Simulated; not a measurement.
# O4BrGdBi2, LDA: a self-consistent calculation at fixed positions

Program: an electronic-structure code (development build), plane waves with its own PAW datasets. The cell is strained, with displaced atoms. It was generated, and needn't be a real material.

## Input

Lengths are in Å, energies in eV and positions fractional. Keys for the starting density, mixing and convergence are left out.

```yaml
crystal:
  lattice:
    - [4.042971, -0.091096, -0.009313]
    - [-0.091096, 4.143355, -0.176854]
    - [-0.021926, -0.416374, 9.111493]
  atoms:
    - { symbol: O, position: [0.46894, 0.968697, 0.861877] }
    - { symbol: O, position: [0.977557, 0.526737, 0.883725] }
    - { symbol: O, position: [0.528186, 0.073099, 0.147843] }
    - { symbol: O, position: [0.000641, 0.510309, 0.15568] }
    - { symbol: Br, position: [0.047911, 0.022948, 0.507758] }
    - { symbol: Gd, position: [0.975029, 0.071468, 0.977788] }
    - { symbol: Bi, position: [0.598966, 0.508491, 0.703899] }
    - { symbol: Bi, position: [0.476031, 0.511665, 0.285036] }
kpoints:
  mp_grid: { grid: [5, 4, 2], shift: [0.0, 0.0, 0.0] }
magnetization:
  spin_polarized: false
scf:
  occupations: { method: cold, width: 0.0165 }
  lower_state_search: "off"
hamiltonian:
  pseudopotentials: { kind: paw }
  xc: lda
basis:
  ecutwfc: 420
```

## Result

- Free energy: -38208.5107 eV per cell, -4776.0638 eV per atom (its zero depends on the PAW datasets)
- Energy extrapolated to zero smearing: -38208.5105 eV per cell
- Valence electrons: 79
- k-points at the start of the run: 22
- Spin: not polarised

Electrons near each atom are the smooth valence density's integral over a sphere (radii in Å: O 0.95, Br 1.40, Gd 1.40, Bi 1.40). The spheres may overlap, only waves up to 11 Å⁻¹ are summed, and the values aren't ionic charges.

| Atom | Electrons |
|---|---|
| O 1 | 5.53 |
| O 2 | 5.59 |
| O 3 | 5.54 |
| O 4 | 5.53 |
| Br 5 | 6.01 |
| Gd 6 | 15.95 |
| Bi 7 | 12.57 |
| Bi 8 | 12.67 |

Long-wave Fourier components of the smooth valence density, as its integral over the cell times exp(-iG·r), in electrons:

| h k l | d, Å | Re | Im |
|---|---|---|---|
| 0 0 1 | 9.085 | 18.2 | 1.16 |
| 0 0 2 | 4.543 | -4.75 | 2.52 |
| 0 1 0 | 4.128 | -4.72 | -5.07 |
| 1 0 0 | 4.040 | -1.11 | 5.68 |
| 0 1 -1 | 3.890 | 13.4 | -7.99 |
| 1 0 -1 | 3.702 | 18.7 | -0.74 |
| 1 0 1 | 3.681 | 7.05 | 5.12 |
| 0 1 1 | 3.639 | 9.37 | -2.00 |
| 0 1 -2 | 3.199 | 28.6 | -9.21 |
| 1 0 -2 | 3.030 | 22.5 | -4.92 |
| 0 0 3 | 3.028 | 2.52 | 9.43 |
| 1 0 2 | 3.007 | 29.2 | 0.91 |
| 1 -1 0 | 2.954 | 7.86 | 0.22 |
| 0 1 2 | 2.929 | 22.0 | -1.76 |

This state isn't known to be the ground state.
